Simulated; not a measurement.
# UNi2Ge2, PBE: a self-consistent calculation at fixed positions

Program: an electronic-structure code (development build), plane waves with its own PAW datasets. The cell matches entry 1540359 of the Crystallography Open Database, at 1.028 times its volume per atom.

## Input

Lengths are in Å, energies in eV and positions fractional. Keys for the starting density, mixing and convergence are left out.

```yaml
crystal:
  lattice:
    - [0.0, 4.143538, 0.0]
    - [4.143538, 0.0, 0.0]
    - [2.071769, 2.071769, -4.775261]
  atoms:
    - { symbol: U, position: [0.0, 0.0, 0.0] }
    - { symbol: Ni, position: [0.75, 0.25, 0.5] }
    - { symbol: Ni, position: [0.25, 0.75, 0.5] }
    - { symbol: Ge, position: [0.376, 0.376, 0.248] }
    - { symbol: Ge, position: [0.624, 0.624, 0.752] }
kpoints:
  mp_grid: { grid: [5, 5, 4], shift: [0.0, 0.0, 0.0] }
magnetization:
  spin_polarized: false
scf:
  occupations: { method: fermi_dirac }
  lower_state_search: "off"
hamiltonian:
  pseudopotentials: { kind: paw }
  xc: pbe
basis:
  ecutwfc: 420
```

## Result

- Free energy: -34361.7694 eV per cell, -6872.3539 eV per atom (its zero depends on the PAW datasets)
- Energy extrapolated to zero smearing: -34361.6086 eV per cell
- Valence electrons: 78
- k-points at the start of the run: 33
- Spin: not polarised

Electrons near each atom are the smooth valence density's integral over a sphere (radii in Å: U 1.40, Ni 1.38, Ge 1.40). The spheres may overlap, only waves up to 11 Å⁻¹ are summed, and the values aren't ionic charges.

| Atom | Electrons |
|---|---|
| U 1 | 10.96 |
| Ni 2 | 17.79 |
| Ni 3 | 17.79 |
| Ge 4 | 13.36 |
| Ge 5 | 13.36 |

Long-wave Fourier components of the smooth valence density, as the integral over the cell of the density times exp(-iG·r), in electrons:

| h k l | d, Å | Re | Im |
|---|---|---|---|
| 0 0 1 | 4.775 | -22.3 | 0.00 |
| 0 1 0 | 3.801 | -7.99 | 0.00 |
| 0 1 1 | 3.801 | -7.99 | 0.00 |
| 1 0 0 | 3.801 | -7.99 | 0.00 |
| 1 0 1 | 3.801 | -7.99 | 0.00 |
| 1 1 1 | 2.930 | -2.76 | 0.00 |
| 1 -1 0 | 2.930 | -2.76 | 0.00 |
| 0 1 2 | 2.525 | 15.9 | 0.00 |
| 0 1 -1 | 2.525 | 15.9 | 0.00 |
| 1 0 2 | 2.525 | 15.9 | 0.00 |
| 1 0 -1 | 2.525 | 15.9 | 0.00 |
| 1 1 0 | 2.497 | 28.6 | 0.00 |
| 1 1 2 | 2.497 | 28.6 | 0.00 |
| 1 -1 1 | 2.497 | 28.6 | 0.00 |

This state isn't known to be the ground state. Spin polarisation was switched off, and a magnetic state may lie much lower.
